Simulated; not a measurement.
# Zn4Sc4, PBE: a self-consistent calculation at fixed positions

Program: an electronic-structure code (development build), plane waves with its own PAW datasets. The cell is strained, with displaced atoms. It was generated, and needn't be a real material.

## Input

Lengths are in Å, energies in eV and positions fractional. Keys for the starting density, mixing and convergence are left out.

```yaml
crystal:
  lattice:
    - [3.317804, 0.042764, -3.199541]
    - [0.080143, 6.622219, -0.005386]
    - [3.684289, 0.037379, 3.566026]
  atoms:
    - { symbol: Zn, position: [0.004039, 0.228252, 0.487658] }
    - { symbol: Zn, position: [0.015975, 0.761857, 0.507478] }
    - { symbol: Zn, position: [0.485392, 0.254453, 0.025389] }
    - { symbol: Zn, position: [0.521251, 0.760758, 0.984951] }
    - { symbol: Sc, position: [0.997607, 0.997754, 0.989691] }
    - { symbol: Sc, position: [0.984988, 0.511835, 0.019011] }
    - { symbol: Sc, position: [0.495554, 0.002602, 0.503177] }
    - { symbol: Sc, position: [0.47353, 0.517218, 0.492956] }
kpoints:
  mp_grid: { grid: [4, 3, 4], shift: [0.0, 0.0, 0.0] }
magnetization:
  spin_polarized: false
scf:
  occupations: { method: fermi_dirac }
  lower_state_search: "off"
hamiltonian:
  pseudopotentials: { kind: paw }
  xc: pbe
basis:
  ecutwfc: 420
```

## Result

- Free energy: -21821.8371 eV per cell, -2727.7296 eV per atom (its zero depends on the PAW datasets)
- Energy extrapolated to zero smearing: -21821.7165 eV per cell
- Valence electrons: 92
- k-points at the start of the run: 26
- Spin: not polarised

Electrons near each atom are the smooth valence density's integral over a sphere (radii in Å: Zn 1.40, Sc 1.40). The spheres may overlap, only waves up to 11 Å⁻¹ are summed, and the values aren't ionic charges.

| Atom | Electrons |
|---|---|
| Zn 1 | 11.28 |
| Zn 2 | 11.34 |
| Zn 3 | 11.27 |
| Zn 4 | 11.32 |
| Sc 5 | 9.48 |
| Sc 6 | 9.47 |
| Sc 7 | 9.51 |
| Sc 8 | 9.46 |

Long-wave Fourier components of the smooth valence density, as its integral over the cell times exp(-iG·r), in electrons:

| h k l | d, Å | Re | Im |
|---|---|---|---|
| 0 1 0 | 6.621 | 2.85 | 1.78 |
| 0 0 1 | 5.124 | -0.21 | -1.70 |
| 1 0 0 | 4.606 | 0.16 | -1.57 |
| 0 1 1 | 4.082 | -5.24 | 1.96 |
| 0 1 -1 | 4.024 | 1.91 | -2.04 |
| 1 1 0 | 3.813 | 0.18 | 0.51 |
| 1 -1 0 | 3.749 | 2.86 | 0.37 |
| 1 0 1 | 3.485 | -8.33 | 3.82 |
| 1 0 -1 | 3.369 | -8.06 | 3.54 |
| 0 2 0 | 3.310 | -8.22 | -1.90 |
| 1 1 1 | 3.115 | -3.58 | 0.61 |
| 1 -1 1 | 3.054 | -0.31 | -1.72 |
| 1 1 -1 | 3.006 | -5.67 | -0.76 |
| 1 -1 -1 | 2.998 | 1.95 | -2.77 |

This state isn't known to be the ground state.
